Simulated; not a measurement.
# ZrCs2Cl6, a composed functional: a self-consistent calculation at fixed positions

Program: an electronic-structure code (development build), plane waves with its own PAW datasets. The cell is a known structure type with other elements put in, then strained and with its atoms displaced. It was generated, and needn't be a real material.

## Input

Lengths are in Å, energies in eV and positions fractional. Keys for the starting density, mixing and convergence are left out.

```yaml
crystal:
  lattice:
    - [0.158814, 5.076715, 5.211956]
    - [5.182793, 0.104632, 5.266137]
    - [5.2491, 5.197203, 0.038326]
  atoms:
    - { symbol: Zr, position: [0.958298, 0.031789, 0.97461] }
    - { symbol: Cs, position: [0.21681, 0.337135, 0.214881] }
    - { symbol: Cs, position: [0.736908, 0.750746, 0.767544] }
    - { symbol: Cl, position: [0.74556, 0.286345, 0.24112] }
    - { symbol: Cl, position: [0.26233, 0.740046, 0.257176] }
    - { symbol: Cl, position: [0.240764, 0.755391, 0.759121] }
    - { symbol: Cl, position: [0.724394, 0.223833, 0.795319] }
    - { symbol: Cl, position: [0.282418, 0.199427, 0.729387] }
    - { symbol: Cl, position: [0.752005, 0.69288, 0.246313] }
kpoints:
  mp_grid: { grid: [3, 3, 3], shift: [0.0, 0.0, 0.5] }
magnetization:
  spin_polarized: false
scf:
  occupations: { method: cold, width: 0.1221 }
  lower_state_search: "off"
hamiltonian:
  pseudopotentials: { kind: paw }
  xc:
    exchange: { pbe: { weight: 1.0, kappa: 0.675, mu: 0.2435 } }
    correlation: lyp
basis:
  ecutwfc: 420
```

## Result

- Free energy: -22085.1335 eV per cell, -2453.9037 eV per atom (its zero depends on the PAW datasets)
- Energy extrapolated to zero smearing: -22085.1335 eV per cell
- Valence electrons: 72
- k-points at the start of the run: 14
- Spin: not polarised

Electrons near each atom are the smooth valence density's integral over a sphere (radii in Å: Zr 1.40, Cs 1.40, Cl 1.28). The spheres may overlap, only waves up to 11 Å⁻¹ are summed, and the values aren't ionic charges.

| Atom | Electrons |
|---|---|
| Zr 1 | 9.98 |
| Cs 2 | 6.71 |
| Cs 3 | 6.68 |
| Cl 4 | 6.18 |
| Cl 5 | 6.18 |
| Cl 6 | 6.22 |
| Cl 7 | 6.41 |
| Cl 8 | 6.20 |
| Cl 9 | 6.19 |

Long-wave Fourier components of the smooth valence density, as the integral over the cell of the density times exp(-iG·r), in electrons:

| h k l | d, Å | Re | Im |
|---|---|---|---|
| 1 1 1 | 6.059 | 7.83 | 1.67 |
| 0 0 1 | 6.000 | 12.9 | 1.03 |
| 0 1 0 | 5.893 | 5.09 | -0.51 |
| 1 0 0 | 5.812 | 7.52 | 2.34 |
| 1 1 0 | 5.219 | 8.43 | 0.20 |
| 0 1 1 | 5.132 | 7.59 | 7.64 |
| 1 0 1 | 5.081 | 8.04 | 2.84 |
| 1 1 2 | 3.693 | 5.52 | 8.25 |
| 1 2 1 | 3.693 | 7.58 | -5.16 |
| 0 1 -1 | 3.647 | 5.43 | -10.8 |
| 2 1 1 | 3.634 | 5.84 | 1.48 |
| 1 0 -1 | 3.627 | 6.09 | 4.38 |
| 1 -1 0 | 3.534 | 3.67 | 1.57 |
| 2 2 1 | 3.160 | 2.60 | 2.61 |

This state isn't known to be the ground state.
